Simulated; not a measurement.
# Ag5Sm, PBE: a self-consistent calculation at fixed positions

Program: an electronic-structure code (development build), plane waves with its own PAW datasets. The cell is a known structure type with other elements put in, then strained and with its atoms displaced. It was generated, and needn't be a real material.

## Input

Lengths are in Å, energies in eV and positions fractional. Keys for the starting density, mixing and convergence are left out.

```yaml
crystal:
  lattice:
    - [2.893906, 4.675903, -0.132112]
    - [-2.644587, 4.531959, -0.043903]
    - [-0.070999, -0.081795, 4.33761]
  atoms:
    - { symbol: Ag, position: [0.522064, 0.480331, 0.469595] }
    - { symbol: Ag, position: [0.495717, 0.000128, 0.514832] }
    - { symbol: Ag, position: [0.976478, 0.49833, 0.498249] }
    - { symbol: Sm, position: [0.030268, 0.977515, 0.030632] }
    - { symbol: Ag, position: [0.363661, 0.314963, 0.044062] }
    - { symbol: Ag, position: [0.642188, 0.704268, 0.970433] }
kpoints:
  mp_grid: { grid: [4, 4, 4], shift: [0.0, 0.0, 0.0] }
magnetization:
  spin_polarized: false
scf:
  occupations: { method: fermi_dirac }
  lower_state_search: "off"
hamiltonian:
  pseudopotentials: { kind: paw }
  xc: pbe
basis:
  ecutwfc: 420
```

## Result

- Free energy: -46191.4255 eV per cell, -7698.5709 eV per atom (its zero depends on the PAW datasets)
- Energy extrapolated to zero smearing: -46190.9568 eV per cell
- Valence electrons: 111
- k-points at the start of the run: 36
- Spin: not polarised

Electrons near each atom are the smooth valence density's integral over a sphere (radii in Å: Ag 1.40, Sm 1.40). The spheres may overlap, only waves up to 11 Å⁻¹ are summed, and the values aren't ionic charges.

| Atom | Electrons |
|---|---|
| Ag 1 | 18.49 |
| Ag 2 | 18.49 |
| Ag 3 | 18.26 |
| Sm 4 | 13.68 |
| Ag 5 | 18.45 |
| Ag 6 | 18.43 |

Long-wave Fourier components of the smooth valence density, as its integral over the cell times exp(-iG·r), in electrons:

| h k l | d, Å | Re | Im |
|---|---|---|---|
| 1 0 0 | 4.852 | -24.7 | 2.22 |
| 0 1 0 | 4.634 | -14.7 | 0.18 |
| 1 1 0 | 4.597 | -19.6 | -2.47 |
| 0 0 1 | 4.334 | -4.66 | -5.24 |
| 1 0 -1 | 3.309 | 10.2 | -4.91 |
| 1 1 -1 | 3.213 | 4.21 | 8.17 |
| 0 1 1 | 3.177 | 7.39 | 6.64 |
| 1 0 1 | 3.160 | 0.76 | -4.33 |
| 0 1 -1 | 3.154 | 18.7 | 0.93 |
| 1 1 1 | 3.097 | 14.1 | -2.16 |
| 1 -1 0 | 2.765 | 17.6 | -6.66 |
| 2 1 0 | 2.742 | 19.6 | -5.24 |
| 1 2 0 | 2.623 | 18.1 | -2.02 |
| 2 0 0 | 2.426 | 33.2 | -1.67 |

This state isn't known to be the ground state.
